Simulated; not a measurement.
# Ba2Ti2Cl6, PBE +U: a self-consistent calculation at fixed positions

Program: an electronic-structure code (development build), plane waves with its own PAW datasets. The cell is a known structure type with other elements put in, at an estimated volume. It was generated, and needn't be a real material.

## Input

Lengths are in Å, energies in eV and positions fractional. Keys for the starting density, mixing and convergence are left out.

```yaml
crystal:
  lattice:
    - [4.86748695, 4.85357151, 0.0]
    - [0.0277825, 4.86742649, 4.85355942]
    - [4.86748695, 0.01385498, 4.85355942]
  atoms:
    - { symbol: Ba, position: [0.0, 0.0, 0.0] }
    - { symbol: Ba, position: [0.5, 0.5, 0.5] }
    - { symbol: Ti, position: [0.24465, 0.24465, 0.24465] }
    - { symbol: Ti, position: [0.74465, 0.74465, 0.74465] }
    - { symbol: Cl, position: [0.0013, 0.51, 0.51] }
    - { symbol: Cl, position: [0.5013, 0.01, 0.01] }
    - { symbol: Cl, position: [0.01, 0.5013, 0.01] }
    - { symbol: Cl, position: [0.51, 0.0013, 0.51] }
    - { symbol: Cl, position: [0.01, 0.01, 0.5013] }
    - { symbol: Cl, position: [0.51, 0.51, 0.0013] }
kpoints:
  mp_grid: { grid: [3, 3, 3], shift: [0.5, 0.5, 0.5] }
magnetization:
  spin_polarized: true
scf:
  occupations: { method: methfessel_paxton, width: 0.2724 }
hamiltonian:
  pseudopotentials: { kind: paw }
  xc: pbe
  hubbard:
    projectors: all-electron-ortho-atomic
    sites:
      - { species: Ti, l: d, u_eff: 3.08 }
      - { species: Cl, l: p, u_eff: 0.0 }
    v: [{ species: [Ti, Cl], l: [d, p], v: 1.58, r_cut: 2.739 }]
total_charge: -2
basis:
  ecutwfc: 420
```

## Result

- Free energy: -23365.7254 eV per cell, -2336.5725 eV per atom (its zero depends on the PAW datasets)
- Energy extrapolated to zero smearing: -23365.7360 eV per cell
- Valence electrons: 88
- k-points at the start of the run: 14 (the crystal's symmetry wasn't imposed)
- Spin: collinear
- Total spin moment of the cell: about 0.0 μB

Electrons near each atom are the smooth valence density's integral over a sphere (radii in Å: Ba 1.40, Ti 1.40, Cl 1.28). The spheres may overlap, only waves up to 11 Å⁻¹ are summed, and the values aren't ionic charges. The spin moments are the program's own, from other spheres that don't overlap.

| Atom | Electrons | Spin moment, μB |
|---|---|---|
| Ba 1 | 7.47 | 0.00 |
| Ba 2 | 7.47 | 0.00 |
| Ti 3 | 11.51 | -1.68 |
| Ti 4 | 11.51 | 1.68 |
| Cl 5 | 6.41 | 0.02 |
| Cl 6 | 6.41 | -0.02 |
| Cl 7 | 6.41 | -0.02 |
| Cl 8 | 6.41 | 0.02 |
| Cl 9 | 6.41 | -0.02 |
| Cl 10 | 6.41 | 0.02 |

Long-wave Fourier components of the smooth valence density, as its integral over the cell times exp(-iG·r), in electrons:

| h k l | d, Å | Re | Im |
|---|---|---|---|
| 0 1 1 | 4.854 | -17.8 | -1.16 |
| 1 0 1 | 4.854 | -17.8 | -1.16 |
| 1 1 0 | 4.854 | -17.8 | -1.16 |
| 1 1 2 | 3.437 | 16.7 | 4.40 |
| 1 2 1 | 3.437 | 16.7 | 4.40 |
| 2 1 1 | 3.437 | 16.7 | 4.40 |
| 1 -1 0 | 3.427 | 16.6 | 0.00 |
| 0 1 -1 | 3.427 | 16.6 | 0.00 |
| 1 0 -1 | 3.427 | 16.6 | 0.00 |
| 2 2 2 | 2.810 | 10.4 | -8.07 |
| 0 2 0 | 2.800 | 10.5 | -2.70 |
| 2 0 0 | 2.800 | 10.5 | -2.70 |
| 0 0 2 | 2.800 | 10.5 | -2.70 |
| 0 2 2 | 2.427 | 30.9 | -0.90 |

This state isn't known to be the ground state.
